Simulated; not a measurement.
# Fe2C2O6, a composed functional: a self-consistent calculation at fixed positions

Program: an electronic-structure code (development build), plane waves with its own PAW datasets. The cell matches entry 9000098 of the Crystallography Open Database, at 0.980 times its volume per atom.

## Input

Lengths are in Å, energies in eV and positions fractional. Keys for the starting density, mixing and convergence are left out.

```yaml
crystal:
  lattice:
    - [2.32894869, 1.34461806, 5.09066549]
    - [-2.32894869, 1.34461806, 5.09066549]
    - [0.0, -2.68923611, 5.09066549]
  atoms:
    - { symbol: Fe, position: [0.0, 0.0, 0.0] }
    - { symbol: Fe, position: [0.5, 0.5, 0.5] }
    - { symbol: C, position: [0.25, 0.25, 0.25] }
    - { symbol: C, position: [0.75, 0.75, 0.75] }
    - { symbol: O, position: [0.5243, 0.9757, 0.25] }
    - { symbol: O, position: [0.25, 0.5243, 0.9757] }
    - { symbol: O, position: [0.9757, 0.25, 0.5243] }
    - { symbol: O, position: [0.4757, 0.0243, 0.75] }
    - { symbol: O, position: [0.75, 0.4757, 0.0243] }
    - { symbol: O, position: [0.0243, 0.75, 0.4757] }
kpoints:
  mp_grid: { grid: [5, 5, 5], shift: [0.0, 0.0, 0.0] }
magnetization:
  spin_polarized: false
scf:
  occupations: { method: fermi_dirac }
  lower_state_search: "off"
hamiltonian:
  pseudopotentials: { kind: paw }
  xc: { exchange: rpw86, correlation: pbe }
basis:
  ecutwfc: 420
```

## Result

- Free energy: -12954.6553 eV per cell, -1295.4655 eV per atom (its zero depends on the PAW datasets)
- Energy extrapolated to zero smearing: -12954.6325 eV per cell
- Valence electrons: 76
- k-points at the start of the run: 19
- Spin: not polarised

Electrons near each atom are the smooth valence density's integral over a sphere (radii in Å: Fe 1.40, C 1.06, O 0.95). The spheres may overlap, only waves up to 11 Å⁻¹ are summed, and the values aren't ionic charges.

| Atom | Electrons |
|---|---|
| Fe 1 | 15.49 |
| Fe 2 | 15.49 |
| C 3 | 6.05 |
| C 4 | 6.05 |
| O 5 | 5.96 |
| O 6 | 5.96 |
| O 7 | 5.96 |
| O 8 | 5.96 |
| O 9 | 5.96 |
| O 10 | 5.96 |

Long-wave Fourier components of the smooth valence density, as its integral over the cell times exp(-iG·r), in electrons:

| h k l | d, Å | Re | Im |
|---|---|---|---|
| 1 0 1 | 3.567 | 13.2 | 0.00 |
| 0 1 1 | 3.567 | 13.2 | 0.00 |
| 1 1 0 | 3.567 | 13.2 | 0.00 |
| 1 1 2 | 2.773 | 31.2 | 0.00 |
| 2 1 1 | 2.773 | 31.2 | 0.00 |
| 1 2 1 | 2.773 | 31.2 | 0.00 |
| 2 2 2 | 2.545 | -6.34 | 0.00 |
| 1 -1 0 | 2.329 | 13.0 | 0.00 |
| 0 1 -1 | 2.329 | 13.0 | 0.00 |
| 1 0 -1 | 2.329 | 13.0 | 0.00 |
| 0 2 1 | 2.118 | 14.8 | 0.00 |
| 1 0 2 | 2.118 | 14.8 | 0.00 |
| 2 0 1 | 2.118 | -14.8 | 0.00 |
| 0 1 2 | 2.118 | -14.8 | 0.00 |

This state isn't known to be the ground state.
